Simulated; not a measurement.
# Ir4Cm2, PBE: a self-consistent calculation at fixed positions

Program: an electronic-structure code (development build), plane waves with its own PAW datasets. The cell is strained, with displaced atoms. It was generated, and needn't be a real material.

## Input

Lengths are in Å, energies in eV and positions fractional. Keys for the starting density, mixing and convergence are left out.

```yaml
crystal:
  lattice:
    - [0.004994, 3.798574, 3.817704]
    - [3.805322, 0.00747, 3.815228]
    - [3.803091, 3.793867, 0.009701]
  atoms:
    - { symbol: Ir, position: [0.612424, 0.623017, 0.61345] }
    - { symbol: Ir, position: [0.111622, 0.607472, 0.606692] }
    - { symbol: Ir, position: [0.639194, 0.627947, 0.126929] }
    - { symbol: Ir, position: [0.599013, 0.148518, 0.649961] }
    - { symbol: Cm, position: [0.028259, 0.015194, 0.997759] }
    - { symbol: Cm, position: [0.259054, 0.254806, 0.242736] }
kpoints:
  mp_grid: { grid: [4, 4, 4], shift: [0.5, 0.5, 0.0] }
magnetization:
  spin_polarized: false
scf:
  occupations: { method: fermi_dirac }
  lower_state_search: "off"
hamiltonian:
  pseudopotentials: { kind: paw }
  xc: pbe
basis:
  ecutwfc: 420
```

## Result

- Free energy: -80125.4166 eV per cell, -13354.2361 eV per atom (its zero depends on the PAW datasets)
- Energy extrapolated to zero smearing: -80124.8903 eV per cell
- Valence electrons: 104
- k-points at the start of the run: 32
- Spin: not polarised

Electrons near each atom are the smooth valence density's integral over a sphere (radii in Å: Ir 1.40, Cm 1.40). The spheres may overlap, only waves up to 11 Å⁻¹ are summed, and the values aren't ionic charges.

| Atom | Electrons |
|---|---|
| Ir 1 | 16.13 |
| Ir 2 | 16.11 |
| Ir 3 | 16.09 |
| Ir 4 | 16.14 |
| Cm 5 | 15.59 |
| Cm 6 | 15.58 |

Long-wave Fourier components of the smooth valence density, as its integral over the cell times exp(-iG·r), in electrons:

| h k l | d, Å | Re | Im |
|---|---|---|---|
| 1 1 1 | 4.399 | -5.97 | -7.26 |
| 1 0 0 | 4.391 | -6.88 | 2.35 |
| 0 1 0 | 4.387 | -8.27 | 1.92 |
| 0 0 1 | 4.384 | -5.04 | 5.04 |
| 1 1 0 | 3.812 | -3.13 | -2.30 |
| 0 1 1 | 3.802 | 7.68 | -1.37 |
| 1 0 1 | 3.792 | 0.57 | -1.97 |
| 1 2 1 | 2.694 | 15.9 | -0.22 |
| 2 1 1 | 2.693 | 16.7 | -11.7 |
| 1 0 -1 | 2.689 | 16.2 | 1.30 |
| 1 1 2 | 2.686 | 15.7 | -1.91 |
| 0 1 -1 | 2.684 | 16.7 | -2.17 |
| 1 -1 0 | 2.684 | 17.1 | -3.46 |
| 2 2 1 | 2.300 | 18.7 | -15.5 |

This state isn't known to be the ground state.
